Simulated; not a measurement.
# Sr6P8, r2SCAN: a self-consistent calculation at fixed positions

Program: an electronic-structure code (development build), plane waves with its own PAW datasets. The cell matches entry 1537249 of the Crystallography Open Database, at 0.985 times its volume per atom.

## Input

Lengths are in Å, energies in eV and positions fractional. Keys for the starting density, mixing and convergence are left out.

```yaml
crystal:
  lattice:
    - [0.0, 8.64109619, 2.90440713]
    - [7.11303681, 0.0, 2.90440713]
    - [7.11303681, 8.64109619, 0.0]
  atoms:
    - { symbol: Sr, position: [0.25, 0.25, 0.75] }
    - { symbol: Sr, position: [0.5, 0.5, 0.0] }
    - { symbol: P, position: [0.6734, 0.8348, 0.3276] }
    - { symbol: P, position: [0.8348, 0.6734, 0.1642] }
    - { symbol: P, position: [0.0858, 0.9224, 0.4152] }
    - { symbol: P, position: [0.9224, 0.0858, 0.5766] }
    - { symbol: Sr, position: [0.831, 0.1616, 0.333] }
    - { symbol: Sr, position: [0.1616, 0.831, 0.6744] }
    - { symbol: Sr, position: [0.5756, 0.917, 0.0884] }
    - { symbol: Sr, position: [0.917, 0.5756, 0.419] }
    - { symbol: P, position: [0.5923, 0.4301, 0.2539] }
    - { symbol: P, position: [0.4301, 0.5923, 0.7237] }
    - { symbol: P, position: [0.5263, 0.9961, 0.8199] }
    - { symbol: P, position: [0.9961, 0.5263, 0.6577] }
kpoints:
  mp_grid: { grid: [4, 4, 4], shift: [0.5, 0.5, 0.0] }
magnetization:
  spin_polarized: false
scf:
  occupations: { method: fermi_dirac }
  lower_state_search: "off"
hamiltonian:
  pseudopotentials: { kind: paw }
  xc: r2scan
basis:
  ecutwfc: 500
```

## Result

- Free energy: -27420.0612 eV per cell, -1958.5758 eV per atom (its zero depends on the PAW datasets)
- Energy extrapolated to zero smearing: -27420.0603 eV per cell
- Valence electrons: 100
- k-points at the start of the run: 15
- Spin: not polarised

Electrons near each atom are the smooth valence density's integral over a sphere (radii in Å: Sr 1.40, P 1.39). The spheres may overlap, only waves up to 11 Å⁻¹ are summed, and the values aren't ionic charges.

| Atom | Electrons |
|---|---|
| Sr 1 | 8.07 |
| Sr 2 | 8.07 |
| P 3 | 4.72 |
| P 4 | 4.72 |
| P 5 | 4.72 |
| P 6 | 4.72 |
| Sr 7 | 8.07 |
| Sr 8 | 8.07 |
| Sr 9 | 8.07 |
| Sr 10 | 8.07 |
| P 11 | 4.62 |
| P 12 | 4.62 |
| P 13 | 4.62 |
| P 14 | 4.62 |

Long-wave Fourier components of the smooth valence density, as its integral over the cell times exp(-iG·r), in electrons:

| h k l | d, Å | Re | Im |
|---|---|---|---|
| 1 1 2 | 5.492 | 3.80 | 0.00 |
| 1 -1 0 | 5.492 | 3.80 | 0.00 |
| 1 1 1 | 5.135 | -7.12 | -0.06 |
| 0 1 0 | 5.135 | -0.06 | 7.12 |
| 0 0 1 | 5.135 | -7.12 | 0.06 |
| 1 0 0 | 5.135 | -0.06 | 7.12 |
| 2 0 2 | 4.321 | 8.64 | 0.00 |
| 1 0 2 | 3.931 | -7.96 | 8.93 |
| 1 -1 1 | 3.931 | 8.93 | 7.96 |
| 2 0 1 | 3.931 | 8.93 | -7.96 |
| 2 1 2 | 3.931 | -7.96 | -8.93 |
| 2 -1 1 | 3.693 | 9.73 | 0.00 |
| 2 1 3 | 3.693 | -9.73 | 0.00 |
| 0 2 1 | 3.593 | 3.55 | 3.94 |

This state isn't known to be the ground state.
